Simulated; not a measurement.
# SrNi5, r2SCAN: a self-consistent calculation at fixed positions

Program: an electronic-structure code (development build), plane waves with its own PAW datasets. The cell is a known structure type with other elements put in, then strained and with its atoms displaced. It was generated, and needn't be a real material.

## Input

Lengths are in Å, energies in eV and positions fractional. Keys for the starting density, mixing and convergence are left out.

```yaml
crystal:
  lattice:
    - [4.89736, 0.091967, -0.135376]
    - [-2.369034, 4.330857, -0.137306]
    - [-0.109348, -0.191197, 4.291742]
  atoms:
    - { symbol: Sr, position: [0.999339, 0.998667, 0.009855] }
    - { symbol: Ni, position: [0.342951, 0.670015, 0.997805] }
    - { symbol: Ni, position: [0.673612, 0.336126, 0.00588] }
    - { symbol: Ni, position: [0.507653, 0.011921, 0.506699] }
    - { symbol: Ni, position: [0.494766, 0.503147, 0.502043] }
    - { symbol: Ni, position: [0.984292, 0.49444, 0.506588] }
kpoints:
  mp_grid: { grid: [4, 4, 4], shift: [0.5, 0.5, 0.0] }
magnetization:
  spin_polarized: false
scf:
  occupations: { method: gaussian, width: 0.1096 }
  lower_state_search: "off"
hamiltonian:
  pseudopotentials: { kind: paw }
  xc: r2scan
basis:
  ecutwfc: 500
```

## Result

- Free energy: -32780.4446 eV per cell, -5463.4074 eV per atom (its zero depends on the PAW datasets)
- Energy extrapolated to zero smearing: -32780.4159 eV per cell
- Valence electrons: 100
- k-points at the start of the run: 32
- Spin: not polarised

Electrons near each atom are the smooth valence density's integral over a sphere (radii in Å: Sr 1.40, Ni 1.38). The spheres may overlap, only waves up to 11 Å⁻¹ are summed, and the values aren't ionic charges.

| Atom | Electrons |
|---|---|
| Sr 1 | 8.18 |
| Ni 2 | 17.60 |
| Ni 3 | 17.65 |
| Ni 4 | 17.66 |
| Ni 5 | 17.74 |
| Ni 6 | 17.68 |

Long-wave Fourier components of the smooth valence density, as its integral over the cell times exp(-iG·r), in electrons:

| h k l | d, Å | Re | Im |
|---|---|---|---|
| 0 1 0 | 4.362 | -24.6 | -1.05 |
| 1 0 0 | 4.328 | -24.9 | 2.63 |
| 0 0 1 | 4.274 | -8.96 | 0.73 |
| 1 -1 0 | 4.206 | -24.3 | -0.11 |
| 0 1 -1 | 3.200 | 5.60 | 1.89 |
| 1 0 -1 | 3.187 | 4.26 | -0.48 |
| 1 -1 -1 | 2.998 | 5.31 | 2.02 |
| 1 -1 1 | 2.997 | 4.18 | -0.12 |
| 0 1 1 | 2.924 | 4.00 | 1.24 |
| 1 0 1 | 2.914 | 4.83 | -1.15 |
| 1 1 0 | 2.537 | 16.2 | -1.70 |
| 1 -2 0 | 2.463 | 15.7 | -2.15 |
| 2 -1 0 | 2.445 | 15.7 | -5.33 |
| 1 1 -1 | 2.289 | 37.7 | -0.37 |

This state isn't known to be the ground state.
